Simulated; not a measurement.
# Pr4Hg4, r2SCAN +U: a self-consistent calculation at fixed positions

Program: an electronic-structure code (development build), plane waves with its own PAW datasets. The cell is a crystal's, with a point defect. It was generated, and needn't be a real material.

## Input

Lengths are in Å, energies in eV and positions fractional. Keys for the starting density, mixing and convergence are left out.

```yaml
crystal:
  lattice:
    - [3.784242, 3.84267, -3.761784]
    - [-3.766958, 3.871777, 3.808174]
    - [3.723496, 0.031837, 3.732875]
  atoms:
    - { symbol: Pr, position: [0.251058, 0.229736, 0.525365] }
    - { symbol: Hg, position: [0.770422, 0.759228, 0.494161] }
    - { symbol: Pr, position: [0.518366, 0.999827, 0.966083] }
    - { symbol: Pr, position: [0.006482, 0.482346, 0.995804] }
    - { symbol: Hg, position: [0.962411, 0.976758, 0.063735] }
    - { symbol: Hg, position: [0.476998, 0.49798, 0.978602] }
    - { symbol: Pr, position: [0.727141, 0.250714, 0.480575] }
    - { symbol: Hg, position: [0.2231, 0.772152, 0.521231] }
kpoints:
  mp_grid: { grid: [3, 3, 4], shift: [0.0, 0.5, 0.0] }
magnetization:
  spin_polarized: false
scf:
  occupations: { method: methfessel_paxton, width: 0.1734 }
hamiltonian:
  pseudopotentials: { kind: paw }
  xc: r2scan
  hubbard:
    projectors: all-electron-ortho-atomic
    sites: [{ species: Pr, l: f, u_eff: 2.17 }]
basis:
  ecutwfc: 500
```

## Result

- Free energy: -83098.8215 eV per cell, -10387.3527 eV per atom (its zero depends on the PAW datasets)
- Energy extrapolated to zero smearing: -83098.8209 eV per cell
- Valence electrons: 132
- k-points at the start of the run: 19
- Spin: not polarised

Electrons near each atom are the smooth valence density's integral over a sphere (radii in Å: Pr 1.40, Hg 1.40). The spheres may overlap, only waves up to 11 Å⁻¹ are summed, and the values aren't ionic charges.

| Atom | Electrons |
|---|---|
| Pr 1 | 10.47 |
| Hg 2 | 18.62 |
| Pr 3 | 10.47 |
| Pr 4 | 10.43 |
| Hg 5 | 18.70 |
| Hg 6 | 18.67 |
| Pr 7 | 10.60 |
| Hg 8 | 18.68 |

Eigenvalues of the Hubbard occupation matrices (for one spin):

- Pr 1 4f: 0.01 0.01 0.02 0.02 0.03 0.04 0.98
- Pr 3 4f: 0.01 0.01 0.02 0.02 0.02 0.04 0.97
- Pr 4 4f: 0.01 0.01 0.02 0.02 0.03 0.03 0.98
- Pr 7 4f: 0.01 0.01 0.01 0.02 0.03 0.05 0.95

Long-wave Fourier components of the smooth valence density, as its integral over the cell times exp(-iG·r), in electrons:

| h k l | d, Å | Re | Im |
|---|---|---|---|
| 0 1 0 | 6.272 | 4.68 | 15.8 |
| 1 0 0 | 6.240 | 3.41 | 2.41 |
| 1 -1 0 | 5.346 | 15.6 | -2.74 |
| 0 0 1 | 5.272 | -1.41 | -0.05 |
| 0 1 1 | 4.058 | -5.58 | -19.9 |
| 1 0 1 | 4.043 | 1.87 | -7.36 |
| 0 1 -1 | 4.014 | -5.00 | -7.80 |
| 1 0 -1 | 4.011 | -10.6 | 10.3 |
| 1 1 0 | 3.857 | 14.0 | 11.5 |
| 1 -1 -1 | 3.758 | 12.3 | 18.4 |
| 1 -1 1 | 3.749 | 13.6 | 6.70 |
| 1 -2 0 | 3.242 | -3.50 | -4.87 |
| 2 -1 0 | 3.229 | -2.82 | 13.4 |
| 0 2 0 | 3.136 | -0.03 | 8.91 |

This state isn't known to be the ground state.
